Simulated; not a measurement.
# Mn2Al2Ba2, HSE06: a self-consistent calculation at fixed positions

Program: an electronic-structure code (development build), plane waves with its own PAW datasets. The cell is a known structure type with other elements put in, then strained and with its atoms displaced. It was generated, and needn't be a real material.

## Input

Lengths are in Å, energies in eV and positions fractional. Keys for the starting density, mixing and convergence are left out.

```yaml
crystal:
  lattice:
    - [4.394341, 0.022977, 0.090476]
    - [0.022977, 4.605664, 0.007678]
    - [0.137147, 0.011639, 6.714551]
  atoms:
    - { symbol: Mn, position: [0.00854, 0.976128, 0.993327], spin: -4.5 }
    - { symbol: Mn, position: [0.507942, 0.513021, 0.996514], spin: 4.5 }
    - { symbol: Al, position: [0.513902, 0.997863, 0.723143], spin: 0.0 }
    - { symbol: Al, position: [0.988056, 0.49573, 0.287672], spin: 0.0 }
    - { symbol: Ba, position: [0.499374, 0.984894, 0.292316], spin: 0.0 }
    - { symbol: Ba, position: [0.974301, 0.485428, 0.714123], spin: 0.0 }
kpoints:
  mp_grid: { grid: [3, 2, 2], shift: [0, 0, 0] }
magnetization:
  spin_polarized: true
scf:
  occupations: { method: cold, width: 0.1321 }
hamiltonian:
  pseudopotentials: { kind: paw }
  xc: hse06
basis:
  ecutwfc: 420
```

## Result

The hybrid ran on the mesh above. Its free energy and density were then corrected to a 4×4×3 mesh, by adding the change that a PBE run showed between the two meshes.

- Free energy: -20776.5252 eV per cell, -3462.7542 eV per atom (its zero depends on the PAW datasets)
- Valence electrons: 56
- k-points at the start of the run: 8
- Spin: collinear
- Total spin moment of the cell: about -0.2 μB

Electrons near each atom are the smooth valence density's integral over a sphere (radii in Å: Mn 1.40, Al 1.40, Ba 1.40). The spheres may overlap, only waves up to 11 Å⁻¹ are summed, and the values aren't ionic charges. The spin moments are the program's own, from other spheres that don't overlap.

| Atom | Electrons | Spin moment, μB |
|---|---|---|
| Mn 1 | 14.08 | -4.33 |
| Mn 2 | 14.10 | 4.25 |
| Al 3 | 2.12 | -0.03 |
| Al 4 | 2.08 | 0.00 |
| Ba 5 | 7.60 | 0.02 |
| Ba 6 | 7.64 | -0.04 |

Long-wave Fourier components of the smooth valence density, as its integral over the cell times exp(-iG·r), in electrons:

| h k l | d, Å | Re | Im |
|---|---|---|---|
| 0 0 1 | 6.710 | 22.8 | 0.99 |
| 0 1 0 | 4.606 | -0.11 | 2.91 |
| 1 0 0 | 4.391 | -0.07 | 1.14 |
| 0 1 1 | 3.803 | 0.53 | -4.43 |
| 0 1 -1 | 3.792 | -0.99 | 9.80 |
| 1 0 1 | 3.745 | -0.69 | 7.23 |
| 1 0 -1 | 3.607 | 0.85 | -7.43 |
| 0 0 2 | 3.355 | 13.2 | 1.83 |
| 1 1 0 | 3.194 | 12.4 | -1.68 |
| 1 -1 0 | 3.162 | 12.3 | -1.71 |
| 1 1 1 | 2.921 | 22.1 | 0.58 |
| 1 -1 1 | 2.891 | 22.0 | -1.15 |
| 1 1 -1 | 2.849 | 21.0 | -0.79 |
| 1 -1 -1 | 2.831 | 20.7 | -2.35 |

This state isn't known to be the ground state.
